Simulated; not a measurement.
# Zr2P2, a composed functional: a self-consistent calculation at fixed positions

Program: an electronic-structure code (development build), plane waves with its own PAW datasets. The cell is strained, with displaced atoms. It was generated, and needn't be a real material.

## Input

Lengths are in Å, energies in eV and positions fractional. Keys for the starting density, mixing and convergence are left out.

```yaml
crystal:
  lattice:
    - [-2.847079, 5.569014, 2.485468]
    - [2.66422, -0.174016, 2.65064]
    - [2.566062, 2.681927, -0.075858]
  atoms:
    - { symbol: Zr, position: [0.99444, 0.984094, 0.038899] }
    - { symbol: Zr, position: [0.481217, 0.505343, 0.000639] }
    - { symbol: P, position: [0.248049, 0.754797, 0.478392] }
    - { symbol: P, position: [0.743549, 0.296518, 0.485719] }
kpoints:
  mp_grid: { grid: [3, 6, 6], shift: [0.5, 0.5, 0.0] }
magnetization:
  spin_polarized: false
scf:
  occupations: { method: fermi_dirac, width: 0.0586 }
  lower_state_search: "off"
hamiltonian:
  pseudopotentials: { kind: paw }
  xc: { exchange: r2scan, correlation: pbe }
basis:
  ecutwfc: 500
```

## Result

- Free energy: -9913.3947 eV per cell, -2478.3487 eV per atom (its zero depends on the PAW datasets)
- Energy extrapolated to zero smearing: -9913.3863 eV per cell
- Valence electrons: 34
- k-points at the start of the run: 54
- Spin: not polarised

Electrons near each atom are the smooth valence density's integral over a sphere (radii in Å: Zr 1.40, P 1.39). The spheres may overlap, only waves up to 11 Å⁻¹ are summed, and the values aren't ionic charges.

| Atom | Electrons |
|---|---|
| Zr 1 | 9.97 |
| Zr 2 | 9.98 |
| P 3 | 4.89 |
| P 4 | 4.84 |

Long-wave Fourier components of the smooth valence density, as its integral over the cell times exp(-iG·r), in electrons:

| h k l | d, Å | Re | Im |
|---|---|---|---|
| 1 0 0 | 6.230 | -0.05 | -0.82 |
| 1 0 1 | 3.301 | -0.15 | -2.14 |
| 0 1 0 | 3.273 | -0.64 | 0.98 |
| 1 -1 0 | 3.242 | 8.47 | -0.30 |
| 0 1 1 | 3.140 | 0.58 | -0.70 |
| 2 0 0 | 3.115 | 8.03 | 1.67 |
| 0 0 1 | 3.093 | 8.01 | -2.00 |
| 1 1 1 | 2.980 | 7.97 | -0.08 |
| 2 0 1 | 2.768 | 13.4 | 0.79 |
| 1 -1 -1 | 2.656 | 12.4 | 1.86 |
| 1 1 0 | 2.644 | 12.4 | 0.74 |
| 2 -1 0 | 2.595 | 0.60 | -1.38 |
| 1 0 -1 | 2.434 | -0.06 | 0.69 |
| 2 1 1 | 2.389 | -0.20 | -1.18 |

This state isn't known to be the ground state.
